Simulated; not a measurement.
# N2F6H6Ga2, a composed functional: a self-consistent calculation at fixed positions

Program: an electronic-structure code (development build), plane waves with its own PAW datasets. The cell comes from a database entry, at a slightly scaled volume.

## Input

Lengths are in Å, energies in eV and positions fractional. Keys for the starting density, mixing and convergence are left out.

```yaml
crystal:
  lattice:
    - [-5.455122, 0.0, 0.0]
    - [0.0, -5.455122, 0.0]
    - [0.0, 2.727561, 4.941262]
  atoms:
    - { symbol: "N", position: [0.769, 0.34, 0.18] }
    - { symbol: "N", position: [0.231, 0.84, 0.18] }
    - { symbol: F, position: [0.7237, 0.958, 0.416] }
    - { symbol: F, position: [0.2763, 0.458, 0.416] }
    - { symbol: F, position: [0.5, 0.4076, 0.8152] }
    - { symbol: F, position: [0.5, 0.9076, 0.8152] }
    - { symbol: H, position: [0.717293, 0.545503, 0.270156] }
    - { symbol: H, position: [0.282707, 0.724653, 0.270156] }
    - { symbol: H, position: [0.282707, 0.045503, 0.270156] }
    - { symbol: H, position: [0.717293, 0.224653, 0.270156] }
    - { symbol: Ga, position: [0.7495, 0.1532, 0.8064] }
    - { symbol: Ga, position: [0.2505, 0.6532, 0.8064] }
    - { symbol: H, position: [0.935, 0.367, 0.234] }
    - { symbol: H, position: [0.065, 0.867, 0.234] }
    - { symbol: F, position: [0.0, 0.3878, 0.7756] }
    - { symbol: F, position: [0.0, 0.8878, 0.7756] }
kpoints:
  mp_grid: { grid: [4, 4, 4], shift: [0.0, 0.0, 0.5] }
magnetization:
  spin_polarized: false
scf:
  occupations: { method: methfessel_paxton, width: 0.0648 }
  lower_state_search: "off"
hamiltonian:
  pseudopotentials: { kind: paw }
  xc: { exchange: r2scan, correlation: pbesol }
basis:
  ecutwfc: 500
```

## Result

- Free energy: -13336.5679 eV per cell, -833.5355 eV per atom (its zero depends on the PAW datasets)
- Energy extrapolated to zero smearing: -13336.5679 eV per cell
- Valence electrons: 84
- k-points at the start of the run: 18
- Spin: not polarised

Electrons near each atom are the smooth valence density's integral over a sphere (radii in Å: N 1.02, F 0.96, H 0.66, Ga 1.40). The spheres may overlap, only waves up to 11 Å⁻¹ are summed, and the values aren't ionic charges.

| Atom | Electrons |
|---|---|
| N 1 | 5.70 |
| N 2 | 5.70 |
| F 3 | 6.75 |
| F 4 | 6.75 |
| F 5 | 6.81 |
| F 6 | 6.81 |
| H 7 | 0.94 |
| H 8 | 0.94 |
| H 9 | 0.94 |
| H 10 | 0.94 |
| Ga 11 | 13.10 |
| Ga 12 | 13.10 |
| H 13 | 1.12 |
| H 14 | 1.12 |
| F 15 | 6.80 |
| F 16 | 6.80 |

Long-wave Fourier components of the smooth valence density, as its integral over the cell times exp(-iG·r), in electrons:

| h k l | d, Å | Re | Im |
|---|---|---|---|
| 1 0 0 | 5.455 | -0.41 | 0.00 |
| 0 0 1 | 4.941 | 7.07 | 26.0 |
| 1 0 1 | 3.662 | -0.58 | 0.28 |
| 1 0 -1 | 3.662 | -0.58 | -0.28 |
| 1 1 0 | 3.593 | 20.6 | 16.9 |
| 1 1 -1 | 3.593 | 20.6 | -16.9 |
| 1 -1 0 | 3.593 | -20.6 | 16.9 |
| 1 -1 1 | 3.593 | -20.6 | -16.9 |
| 0 2 -1 | 2.728 | -13.5 | 0.00 |
| 2 0 0 | 2.728 | -13.5 | 0.00 |
| 1 1 1 | 2.505 | 1.23 | 2.04 |
| 1 1 -2 | 2.505 | 1.23 | -2.04 |
| 1 -1 2 | 2.505 | -1.23 | -2.04 |
| 1 -1 -1 | 2.505 | -1.23 | 2.04 |

This state isn't known to be the ground state.
